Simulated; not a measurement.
# Os2Ni4, PBE: a self-consistent calculation at fixed positions

Program: an electronic-structure code (development build), plane waves with its own PAW datasets. The cell is a known structure type with other elements put in, at an estimated volume. It was generated, and needn't be a real material.

## Input

Lengths are in Å, energies in eV and positions fractional. Keys for the starting density, mixing and convergence are left out.

```yaml
crystal:
  lattice:
    - [0.0, 3.183231, 3.183231]
    - [3.183231, 0.0, 3.183231]
    - [3.183231, 3.183231, 0.0]
  atoms:
    - { symbol: Os, position: [0.0, 0.0, 0.0] }
    - { symbol: Os, position: [0.25, 0.25, 0.25] }
    - { symbol: Ni, position: [0.625, 0.625, 0.625] }
    - { symbol: Ni, position: [0.125, 0.625, 0.625] }
    - { symbol: Ni, position: [0.625, 0.625, 0.125] }
    - { symbol: Ni, position: [0.625, 0.125, 0.625] }
kpoints:
  mp_grid: { grid: [5, 5, 5], shift: [0.0, 0.0, 0.0] }
magnetization:
  spin_polarized: false
scf:
  occupations: { method: fermi_dirac }
  lower_state_search: "off"
hamiltonian:
  pseudopotentials: { kind: paw }
  xc: pbe
basis:
  ecutwfc: 420
```

## Result

- Free energy: -46126.2748 eV per cell, -7687.7125 eV per atom (its zero depends on the PAW datasets)
- Energy extrapolated to zero smearing: -46126.1285 eV per cell
- Valence electrons: 104
- k-points at the start of the run: 10
- Spin: not polarised

Electrons near each atom are the smooth valence density's integral over a sphere (radii in Å: Os 1.40, Ni 1.38). The spheres may overlap, only waves up to 11 Å⁻¹ are summed, and the values aren't ionic charges.

| Atom | Electrons |
|---|---|
| Os 1 | 15.08 |
| Os 2 | 15.08 |
| Ni 3 | 18.66 |
| Ni 4 | 18.66 |
| Ni 5 | 18.66 |
| Ni 6 | 18.66 |

Long-wave Fourier components of the smooth valence density, as its integral over the cell times exp(-iG·r), in electrons:

| h k l | d, Å | Re | Im |
|---|---|---|---|
| 0 0 1 | 3.676 | -10.2 | 10.2 |
| 0 1 0 | 3.676 | -10.2 | 10.2 |
| 1 0 0 | 3.676 | -10.2 | 10.2 |
| 1 1 1 | 3.676 | -10.2 | -10.2 |
| 0 1 -1 | 2.251 | 12.4 | 0.00 |
| 1 0 -1 | 2.251 | 12.4 | 0.00 |
| 1 1 2 | 2.251 | 12.4 | 0.00 |
| 1 2 1 | 2.251 | 12.4 | 0.00 |
| 1 -1 0 | 2.251 | 12.4 | 0.00 |
| 2 1 1 | 2.251 | 12.4 | 0.00 |
| 1 1 -1 | 1.920 | 18.9 | -18.9 |
| 1 2 0 | 1.920 | 18.9 | 18.9 |
| 2 1 0 | 1.920 | 18.9 | 18.9 |
| 2 2 1 | 1.920 | 18.9 | -18.9 |

This state isn't known to be the ground state.
